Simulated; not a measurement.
# Rb2Ir2Cl6, PBE: a self-consistent calculation at fixed positions

Program: an electronic-structure code (development build), plane waves with its own PAW datasets. The cell is a known structure type with other elements put in, then strained and with its atoms displaced. It was generated, and needn't be a real material.

## Input

Lengths are in Å, energies in eV and positions fractional. Keys for the starting density, mixing and convergence are left out.

```yaml
crystal:
  lattice:
    - [7.245953, 0.027362, 0.053778]
    - [-3.59928, 6.278564, 0.078178]
    - [0.044576, 0.100562, 5.938751]
  atoms:
    - { symbol: Rb, position: [0.34163, 0.680655, 0.725282] }
    - { symbol: Rb, position: [0.654963, 0.338748, 0.24812] }
    - { symbol: Ir, position: [0.019755, 0.010021, 0.026493] }
    - { symbol: Ir, position: [0.025947, 0.020837, 0.524021] }
    - { symbol: Cl, position: [0.144776, 0.308939, 0.231418] }
    - { symbol: Cl, position: [0.835196, 0.146373, 0.761863] }
    - { symbol: Cl, position: [0.692395, 0.857246, 0.237301] }
    - { symbol: Cl, position: [0.852261, 0.735636, 0.745926] }
    - { symbol: Cl, position: [0.168358, 0.835984, 0.250627] }
    - { symbol: Cl, position: [0.312985, 0.155102, 0.741434] }
kpoints:
  mp_grid: { grid: [3, 3, 3], shift: [0.0, 0.5, 0.5] }
magnetization:
  spin_polarized: false
scf:
  occupations: { method: fermi_dirac }
  lower_state_search: "off"
hamiltonian:
  pseudopotentials: { kind: paw }
  xc: pbe
basis:
  ecutwfc: 420
```

## Result

- Free energy: -36888.5477 eV per cell, -3688.8548 eV per atom (its zero depends on the PAW datasets)
- Energy extrapolated to zero smearing: -36888.4271 eV per cell
- Valence electrons: 94
- k-points at the start of the run: 14
- Spin: not polarised

Electrons near each atom are the smooth valence density's integral over a sphere (radii in Å: Rb 1.40, Ir 1.40, Cl 1.28). The spheres may overlap, only waves up to 11 Å⁻¹ are summed, and the values aren't ionic charges.

| Atom | Electrons |
|---|---|
| Rb 1 | 7.43 |
| Rb 2 | 7.42 |
| Ir 3 | 16.05 |
| Ir 4 | 16.12 |
| Cl 5 | 6.35 |
| Cl 6 | 6.26 |
| Cl 7 | 6.26 |
| Cl 8 | 6.42 |
| Cl 9 | 6.25 |
| Cl 10 | 6.38 |

Long-wave Fourier components of the smooth valence density, as its integral over the cell times exp(-iG·r), in electrons:

| h k l | d, Å | Re | Im |
|---|---|---|---|
| 1 0 0 | 6.298 | 30.3 | -4.25 |
| 0 1 0 | 6.289 | 33.9 | -1.93 |
| 1 -1 0 | 6.259 | 31.5 | -0.20 |
| 0 0 1 | 5.936 | 0.06 | -0.33 |
| 0 1 1 | 4.391 | -2.85 | 1.48 |
| 1 0 1 | 4.385 | 3.35 | 1.56 |
| 1 -1 -1 | 4.315 | 3.77 | -0.70 |
| 1 -1 1 | 4.298 | -2.74 | 1.38 |
| 1 0 -1 | 4.257 | -1.54 | 1.85 |
| 0 1 -1 | 4.246 | 3.77 | -2.36 |
| 1 1 0 | 3.640 | 25.0 | -4.17 |
| 2 -1 0 | 3.623 | 24.0 | -1.61 |
| 1 -2 0 | 3.618 | 25.7 | 1.86 |
| 1 1 1 | 3.155 | -1.30 | 1.11 |

This state isn't known to be the ground state.
